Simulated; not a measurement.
# SnOC3N3, PBE: a self-consistent calculation at fixed positions

Program: an electronic-structure code (development build), plane waves with its own PAW datasets. The system is an isolated atom, molecule or cluster in a periodic box.

## Input

Lengths are in Å, energies in eV and positions fractional. Keys for the starting density, mixing and convergence are left out.

```yaml
crystal:
  lattice:
    - [15.634267, 0.0, 0.0]
    - [0.0, 15.634267, 0.0]
    - [0.0, 0.0, 15.634267]
  atoms:
    - { symbol: Sn, position: [0.5, 0.5, 0.5] }
    - { symbol: O, position: [0.605555292, 0.5, 0.5] }
    - { symbol: C, position: [0.5, 0.638626577, 0.5] }
    - { symbol: "N", position: [0.5, 0.712822572, 0.5] }
    - { symbol: C, position: [0.361373423, 0.5, 0.5] }
    - { symbol: "N", position: [0.287177428, 0.5, 0.5] }
    - { symbol: C, position: [0.5, 0.361373423, 0.5] }
    - { symbol: "N", position: [0.5, 0.287177428, 0.5] }
kpoints:
  mp_grid: { grid: [1, 1, 1], shift: [0.0, 0.0, 0.0] }
magnetization:
  spin_polarized: false
scf:
  occupations: { method: fermi_dirac, width: 0.0276 }
  lower_state_search: "off"
hamiltonian:
  pseudopotentials: { kind: paw }
  xc: pbe
basis:
  ecutwfc: 420
```

## Result

- Free energy: -8484.4745 eV per cell, -1060.5593 eV per atom (its zero depends on the PAW datasets)
- Energy extrapolated to zero smearing: -8484.4435 eV per cell
- Valence electrons: 47
- k-points at the start of the run: 1
- Spin: not polarised

Electrons near each atom are the smooth valence density's integral over a sphere (radii in Å: Sn 1.40, O 0.95, C 1.06, N 1.02). The spheres may overlap, only waves up to 11 Å⁻¹ are summed, and the values aren't ionic charges.

| Atom | Electrons |
|---|---|
| Sn 1 | 13.25 |
| O 2 | 5.70 |
| C 3 | 4.61 |
| N 4 | 5.17 |
| C 5 | 4.61 |
| N 6 | 5.18 |
| C 7 | 4.61 |
| N 8 | 5.17 |

Long-wave Fourier components of the smooth valence density, as its integral over the cell times exp(-iG·r), in electrons:

| h k l | d, Å | Re | Im |
|---|---|---|---|
| 0 0 1 | 15.634 | -46.1 | 0.00 |
| 0 1 0 | 15.634 | -35.4 | 0.00 |
| 1 0 0 | 15.634 | -39.4 | -4.11 |
| 0 1 1 | 11.055 | 34.8 | 0.00 |
| 0 1 -1 | 11.055 | 34.8 | 0.00 |
| 1 0 1 | 11.055 | 38.7 | 4.01 |
| 1 0 -1 | 11.055 | 38.7 | 4.01 |
| 1 1 0 | 11.055 | 28.2 | 4.00 |
| 1 -1 0 | 11.055 | 28.2 | 4.00 |
| 1 1 1 | 9.026 | -27.7 | -3.91 |
| 1 1 -1 | 9.026 | -27.7 | -3.91 |
| 1 -1 1 | 9.026 | -27.7 | -3.91 |
| 1 -1 -1 | 9.026 | -27.7 | -3.91 |
| 0 0 2 | 7.817 | 43.6 | 0.00 |

This state isn't known to be the ground state.
